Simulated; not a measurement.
# Pt6Sr2, a composed functional: a self-consistent calculation at fixed positions

Program: an electronic-structure code (development build), plane waves with its own PAW datasets. The cell is a known structure type with other elements put in, then strained and with its atoms displaced. It was generated, and needn't be a real material.

## Input

Lengths are in Å, energies in eV and positions fractional. Keys for the starting density, mixing and convergence are left out.

```yaml
crystal:
  lattice:
    - [4.440935, 3.506736, -0.039407]
    - [4.43149, -3.494815, -0.020788]
    - [2.218102, 0.016271, -5.05458]
  atoms:
    - { symbol: Pt, position: [0.007959, 0.014386, 0.689631] }
    - { symbol: Pt, position: [0.005628, 0.992366, 0.311384] }
    - { symbol: Sr, position: [0.333304, 0.340619, 0.848354] }
    - { symbol: Sr, position: [0.668, 0.666824, 0.156286] }
    - { symbol: Pt, position: [0.398786, 0.87668, 0.688653] }
    - { symbol: Pt, position: [0.115536, 0.587858, 0.331051] }
    - { symbol: Pt, position: [0.589954, 0.120603, 0.317153] }
    - { symbol: Pt, position: [0.892068, 0.390911, 0.679229] }
kpoints:
  mp_grid: { grid: [2, 2, 2], shift: [0, 0, 0] }
magnetization:
  spin_polarized: false
scf:
  occupations: { method: gaussian, width: 0.157 }
hamiltonian:
  pseudopotentials: { kind: paw }
  xc: { exchange: pbesol, correlation: pbesol, exx: { coeff: 0.295 } }
basis:
  ecutwfc: 420
```

## Result

The hybrid ran on the mesh above. Its free energy and density were then corrected to a 4×4×4 mesh, by adding the change that a PBEsol run showed between the two meshes.

- Free energy: -81587.2866 eV per cell, -10198.4108 eV per atom (its zero depends on the PAW datasets)
- Valence electrons: 128
- k-points at the start of the run: 8
- Spin: not polarised

Electrons near each atom are the smooth valence density's integral over a sphere (radii in Å: Pt 1.40, Sr 1.40). The spheres may overlap, only waves up to 11 Å⁻¹ are summed, and the values aren't ionic charges.

| Atom | Electrons |
|---|---|
| Pt 1 | 18.42 |
| Pt 2 | 17.96 |
| Sr 3 | 8.20 |
| Sr 4 | 8.18 |
| Pt 5 | 17.77 |
| Pt 6 | 17.97 |
| Pt 7 | 17.60 |
| Pt 8 | 18.26 |

Long-wave Fourier components of the smooth valence density, as its integral over the cell times exp(-iG·r), in electrons:

| h k l | d, Å | Re | Im |
|---|---|---|---|
| 1 0 0 | 5.298 | 20.9 | -2.71 |
| 0 1 0 | 5.296 | 19.7 | -1.93 |
| 0 0 1 | 5.039 | -28.2 | 0.49 |
| 1 0 1 | 4.275 | -6.70 | 2.16 |
| 0 1 1 | 4.251 | -4.17 | 1.05 |
| 1 1 1 | 4.071 | 32.4 | 2.00 |
| 1 1 0 | 4.050 | 8.54 | -2.03 |
| 1 -1 0 | 3.501 | -13.3 | 1.26 |
| 0 1 -1 | 3.249 | -15.3 | 0.20 |
| 1 0 -1 | 3.239 | -18.2 | 0.08 |
| 1 -1 1 | 2.882 | 11.8 | -1.08 |
| 1 -1 -1 | 2.868 | 17.8 | 0.32 |
| 2 1 1 | 2.705 | -3.07 | -0.60 |
| 1 2 1 | 2.699 | -1.67 | -0.54 |

This state isn't known to be the ground state.
